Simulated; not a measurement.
# Sn2Tb2Ru4, a composed functional: a self-consistent calculation at fixed positions

Program: an electronic-structure code (development build), plane waves with its own PAW datasets. The cell is a known structure type with other elements put in, then strained and with its atoms displaced. It was generated, and needn't be a real material.

## Input

Lengths are in Å, energies in eV and positions fractional. Keys for the starting density, mixing and convergence are left out.

```yaml
crystal:
  lattice:
    - [2.210095, 3.809411, 0.031825]
    - [-2.227859, 3.819668, 0.036635]
    - [-0.009559, 0.07855, 8.773016]
  atoms:
    - { symbol: Sn, position: [0.0205, 0.973854, 0.993684] }
    - { symbol: Sn, position: [0.975321, 0.026894, 0.505251] }
    - { symbol: Tb, position: [0.334336, 0.317131, 0.245425] }
    - { symbol: Tb, position: [0.648917, 0.665401, 0.761154] }
    - { symbol: Ru, position: [0.351584, 0.321054, 0.593865] }
    - { symbol: Ru, position: [0.695895, 0.640357, 0.080658] }
    - { symbol: Ru, position: [0.31186, 0.346559, 0.910671] }
    - { symbol: Ru, position: [0.658302, 0.699488, 0.419179] }
kpoints:
  mp_grid: { grid: [5, 5, 2], shift: [0.5, 0.5, 0.5] }
magnetization:
  spin_polarized: false
scf:
  occupations: { method: fermi_dirac }
  lower_state_search: "off"
hamiltonian:
  pseudopotentials: { kind: paw }
  xc:
    exchange: { pbe: { weight: 1.0, kappa: 0.729, mu: 0.1265 } }
    correlation: pbe
basis:
  ecutwfc: 420
```

## Result

- Free energy: -54771.4218 eV per cell, -6846.4277 eV per atom (its zero depends on the PAW datasets)
- Energy extrapolated to zero smearing: -54770.6222 eV per cell
- Valence electrons: 130
- k-points at the start of the run: 25
- Spin: not polarised

Electrons near each atom are the smooth valence density's integral over a sphere (radii in Å: Sn 1.40, Tb 1.40, Ru 1.40). The spheres may overlap, only waves up to 11 Å⁻¹ are summed, and the values aren't ionic charges.

| Atom | Electrons |
|---|---|
| Sn 1 | 12.66 |
| Sn 2 | 12.62 |
| Tb 3 | 17.02 |
| Tb 4 | 17.11 |
| Ru 5 | 15.25 |
| Ru 6 | 15.27 |
| Ru 7 | 15.33 |
| Ru 8 | 15.21 |

Long-wave Fourier components of the smooth valence density, as its integral over the cell times exp(-iG·r), in electrons:

| h k l | d, Å | Re | Im |
|---|---|---|---|
| 0 0 1 | 8.772 | 1.98 | 2.67 |
| 0 0 2 | 4.386 | 15.3 | 1.08 |
| 0 1 0 | 3.844 | -16.0 | -0.73 |
| 1 0 0 | 3.828 | -17.3 | 0.10 |
| 1 1 0 | 3.814 | -18.8 | -0.22 |
| 0 1 1 | 3.535 | -8.67 | 0.89 |
| 1 1 1 | 3.521 | 3.13 | 2.08 |
| 1 0 1 | 3.518 | 1.48 | -4.14 |
| 0 1 -1 | 3.507 | -1.61 | 3.93 |
| 1 0 -1 | 3.499 | 5.07 | -0.83 |
| 1 1 -1 | 3.475 | -3.76 | -4.25 |
| 0 0 3 | 2.924 | -2.57 | 1.73 |
| 0 1 2 | 2.906 | 12.8 | 3.62 |
| 1 1 2 | 2.904 | 19.1 | -1.85 |

This state isn't known to be the ground state.
